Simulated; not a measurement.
# Os4CeCd, PBE +U with spin-orbit coupling: a self-consistent calculation at fixed positions

Program: an electronic-structure code (development build), plane waves with its own PAW datasets. The cell is a known structure type with other elements put in, at an estimated volume. It was generated, and needn't be a real material.

## Input

Lengths are in Å, energies in eV and positions fractional. Keys for the starting density, mixing and convergence are left out.

```yaml
crystal:
  lattice:
    - [0.0, 3.649612, 3.649612]
    - [3.649612, 0.0, 3.649612]
    - [3.649612, 3.649612, 0.0]
  atoms:
    - { symbol: Os, position: [0.62567, 0.62567, 0.62567] }
    - { symbol: Os, position: [0.12299, 0.62567, 0.62567] }
    - { symbol: Os, position: [0.62567, 0.62567, 0.12299] }
    - { symbol: Os, position: [0.62567, 0.12299, 0.62567] }
    - { symbol: Ce, position: [0.25, 0.25, 0.25] }
    - { symbol: Cd, position: [0.0, 0.0, 0.0] }
kpoints:
  mp_grid: { grid: [4, 4, 4], shift: [0.0, 0.0, 0.0] }
magnetization:
  noncollinear: true
  spin_orbit: true
scf:
  occupations: { method: fermi_dirac, width: 0.0756 }
hamiltonian:
  pseudopotentials: { kind: paw_fr }
  xc: pbe
  hubbard:
    projectors: all-electron-ortho-atomic
    sites: [{ species: Cd, l: d, u_eff: 7.34 }]
basis:
  ecutwfc: 420
```

## Result

- Free energy: -60492.2161 eV per cell, -10082.0360 eV per atom (its zero depends on the PAW datasets)
- Energy extrapolated to zero smearing: -60492.1441 eV per cell
- Valence electrons: 96
- k-points at the start of the run: 8
- Spin: spinor wavefunctions, with every site's spin moment under 0.01 μB

Electrons near each atom are the smooth valence density's integral over a sphere (radii in Å: Os 1.40, Ce 1.40, Cd 1.40). The spheres may overlap, only waves up to 11 Å⁻¹ are summed, and the values aren't ionic charges.

| Atom | Electrons |
|---|---|
| Os 1 | 15.26 |
| Os 2 | 15.26 |
| Os 3 | 15.26 |
| Os 4 | 15.26 |
| Ce 5 | 9.66 |
| Cd 6 | 18.94 |

Eigenvalues of the Hubbard occupation matrices (spin and orbital together):

- Cd 6 4d: 0.99 0.99 0.99 0.99 0.99 0.99 1.00 1.00 1.00 1.00

Long-wave Fourier components of the smooth valence density, as its integral over the cell times exp(-iG·r), in electrons:

| h k l | d, Å | Re | Im |
|---|---|---|---|
| 0 0 1 | 4.214 | -0.43 | 9.70 |
| 0 1 0 | 4.214 | -0.43 | 9.70 |
| 1 0 0 | 4.214 | -0.43 | 9.70 |
| 1 1 1 | 4.214 | -0.43 | -9.70 |
| 0 1 1 | 3.650 | 8.57 | 0.00 |
| 1 0 1 | 3.650 | 8.57 | 0.00 |
| 1 1 0 | 3.650 | 8.57 | 0.00 |
| 0 1 -1 | 2.581 | 15.3 | 0.00 |
| 1 0 -1 | 2.581 | 15.3 | 0.00 |
| 1 1 2 | 2.581 | 15.3 | 0.00 |
| 1 2 1 | 2.581 | 15.3 | 0.00 |
| 1 -1 0 | 2.581 | 15.3 | 0.00 |
| 2 1 1 | 2.581 | 15.3 | 0.00 |
| 0 1 2 | 2.201 | 18.9 | 10.6 |

This state isn't known to be the ground state. An open f shell has many self-consistent states, and a run often ends in a higher one.
